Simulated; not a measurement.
# GdFe3Si2, PBE: a self-consistent calculation at fixed positions

Program: an electronic-structure code (development build), plane waves with its own PAW datasets. The cell is a known structure type with other elements put in, then strained and with its atoms displaced. It was generated, and needn't be a real material.

## Input

Lengths are in Å, energies in eV and positions fractional. Keys for the starting density, mixing and convergence are left out.

```yaml
crystal:
  lattice:
    - [2.835739, 4.862609, 0.028403]
    - [-2.746697, 4.8112, 0.030274]
    - [-0.00111, 0.020101, 3.264163]
  atoms:
    - { symbol: Gd, position: [0.994252, 0.002482, 0.996312] }
    - { symbol: Fe, position: [0.492962, 0.502193, 0.498478] }
    - { symbol: Fe, position: [0.495982, 0.002735, 0.487128] }
    - { symbol: Fe, position: [0.014365, 0.486666, 0.507494] }
    - { symbol: Si, position: [0.336205, 0.331065, 0.991394] }
    - { symbol: Si, position: [0.668848, 0.663883, 0.99503] }
kpoints:
  mp_grid: { grid: [4, 4, 6], shift: [0.5, 0.0, 0.0] }
magnetization:
  spin_polarized: true
scf:
  occupations: { method: fermi_dirac }
hamiltonian:
  pseudopotentials: { kind: paw }
  xc: pbe
basis:
  ecutwfc: 420
```

## Result

- Free energy: -24047.8045 eV per cell, -4007.9674 eV per atom (its zero depends on the PAW datasets)
- Energy extrapolated to zero smearing: -24047.7222 eV per cell
- Valence electrons: 74
- k-points at the start of the run: 48
- Spin: collinear
- Total spin moment of the cell: about -4.4 μB

Electrons near each atom are the smooth valence density's integral over a sphere (radii in Å: Gd 1.40, Fe 1.40, Si 1.40). The spheres may overlap, only waves up to 11 Å⁻¹ are summed, and the values aren't ionic charges. The spin moments are the program's own, from other spheres that don't overlap.

| Atom | Electrons | Spin moment, μB |
|---|---|---|
| Gd 1 | 15.72 | -7.16 |
| Fe 2 | 16.12 | 1.01 |
| Fe 3 | 16.13 | 1.04 |
| Fe 4 | 16.09 | 1.03 |
| Si 5 | 4.15 | -0.03 |
| Si 6 | 3.94 | -0.04 |

Long-wave Fourier components of the smooth valence density, as its integral over the cell times exp(-iG·r), in electrons:

| h k l | d, Å | Re | Im |
|---|---|---|---|
| 1 0 0 | 4.873 | -2.37 | -1.69 |
| 1 1 0 | 4.836 | -2.30 | 0.70 |
| 0 1 0 | 4.796 | -2.27 | -1.48 |
| 0 0 1 | 3.264 | -22.1 | -0.13 |
| 2 1 0 | 2.814 | 0.50 | 1.15 |
| 1 -1 0 | 2.791 | 0.52 | 2.53 |
| 1 2 0 | 2.770 | 0.28 | 0.83 |
| 1 1 1 | 2.721 | 19.4 | 0.33 |
| 1 0 1 | 2.719 | 19.5 | 3.76 |
| 0 1 1 | 2.707 | 19.4 | -0.34 |
| 1 0 -1 | 2.705 | 19.4 | 0.40 |
| 1 1 -1 | 2.690 | 19.3 | -0.56 |
| 0 1 -1 | 2.690 | 19.3 | 1.88 |
| 2 0 0 | 2.437 | 37.5 | 0.20 |

This state isn't known to be the ground state.
